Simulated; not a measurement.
# In6Tm2, r2SCAN +U: a self-consistent calculation at fixed positions

Program: an electronic-structure code (development build), plane waves with its own PAW datasets. The cell matches entry 1539395 of the Crystallography Open Database, at 1.028 times its volume per atom.

## Input

Lengths are in Å, energies in eV and positions fractional. Keys for the starting density, mixing and convergence are left out.

```yaml
crystal:
  lattice:
    - [4.59179962, 4.59179962, 0.0]
    - [0.0, 4.59179962, 4.59179962]
    - [4.59179962, 0.0, 4.59179962]
  atoms:
    - { symbol: In, position: [0.0, 0.5, 0.0] }
    - { symbol: In, position: [0.5, 0.0, 0.5] }
    - { symbol: In, position: [0.0, 0.0, 0.5] }
    - { symbol: In, position: [0.5, 0.5, 0.0] }
    - { symbol: In, position: [0.0, 0.5, 0.5] }
    - { symbol: In, position: [0.5, 0.0, 0.0] }
    - { symbol: Tm, position: [0.0, 0.0, 0.0], spin: 2.0 }
    - { symbol: Tm, position: [0.5, 0.5, 0.5], spin: -2.0 }
kpoints:
  mp_grid: { grid: [4, 4, 4], shift: [0.0, 0.0, 0.0] }
magnetization:
  spin_polarized: true
scf:
  occupations: { method: fermi_dirac }
hamiltonian:
  pseudopotentials: { kind: paw }
  xc: r2scan
  hubbard:
    projectors: all-electron-ortho-atomic
    sites: [{ species: Tm, l: f, u_eff: 5.32 }]
basis:
  ecutwfc: 500
```

## Result

- Free energy: -59519.3643 eV per cell, -7439.9205 eV per atom (its zero depends on the PAW datasets)
- Energy extrapolated to zero smearing: -59519.3077 eV per cell
- Valence electrons: 124
- k-points at the start of the run: 36 (the crystal's symmetry wasn't imposed)
- Spin: collinear
- Total spin moment of the cell: about 0.0 μB

Electrons near each atom are the smooth valence density's integral over a sphere (radii in Å: In 1.40, Tm 1.40). The spheres may overlap, only waves up to 11 Å⁻¹ are summed, and the values aren't ionic charges. The spin moments are the program's own, from other spheres that don't overlap.

| Atom | Electrons | Spin moment, μB |
|---|---|---|
| In 1 | 11.51 | 0.00 |
| In 2 | 11.51 | 0.00 |
| In 3 | 11.50 | 0.00 |
| In 4 | 11.50 | 0.00 |
| In 5 | 11.51 | 0.00 |
| In 6 | 11.51 | 0.00 |
| Tm 7 | 20.64 | 2.00 |
| Tm 8 | 20.64 | -2.00 |

Long-wave Fourier components of the smooth valence density, as its integral over the cell times exp(-iG·r), in electrons:

| h k l | d, Å | Re | Im |
|---|---|---|---|
| 0 1 1 | 4.592 | 17.8 | 0.00 |
| 1 0 1 | 4.592 | 17.8 | 0.00 |
| 1 1 0 | 4.592 | 17.8 | 0.00 |
| 1 2 1 | 3.247 | 16.1 | 0.00 |
| 2 1 1 | 3.247 | 16.1 | 0.00 |
| 0 1 -1 | 3.247 | 16.1 | 0.00 |
| 1 0 -1 | 3.247 | 16.1 | 0.00 |
| 1 1 2 | 3.247 | 16.1 | 0.00 |
| 1 -1 0 | 3.247 | 16.1 | 0.00 |
| 0 0 2 | 2.651 | 68.9 | 0.00 |
| 0 2 0 | 2.651 | 68.9 | 0.00 |
| 2 0 0 | 2.651 | 68.9 | 0.00 |
| 2 2 2 | 2.651 | 68.9 | 0.00 |
| 0 2 2 | 2.296 | 59.9 | 0.00 |

This state isn't known to be the ground state. An open f shell has many self-consistent states, and a run often ends in a higher one.
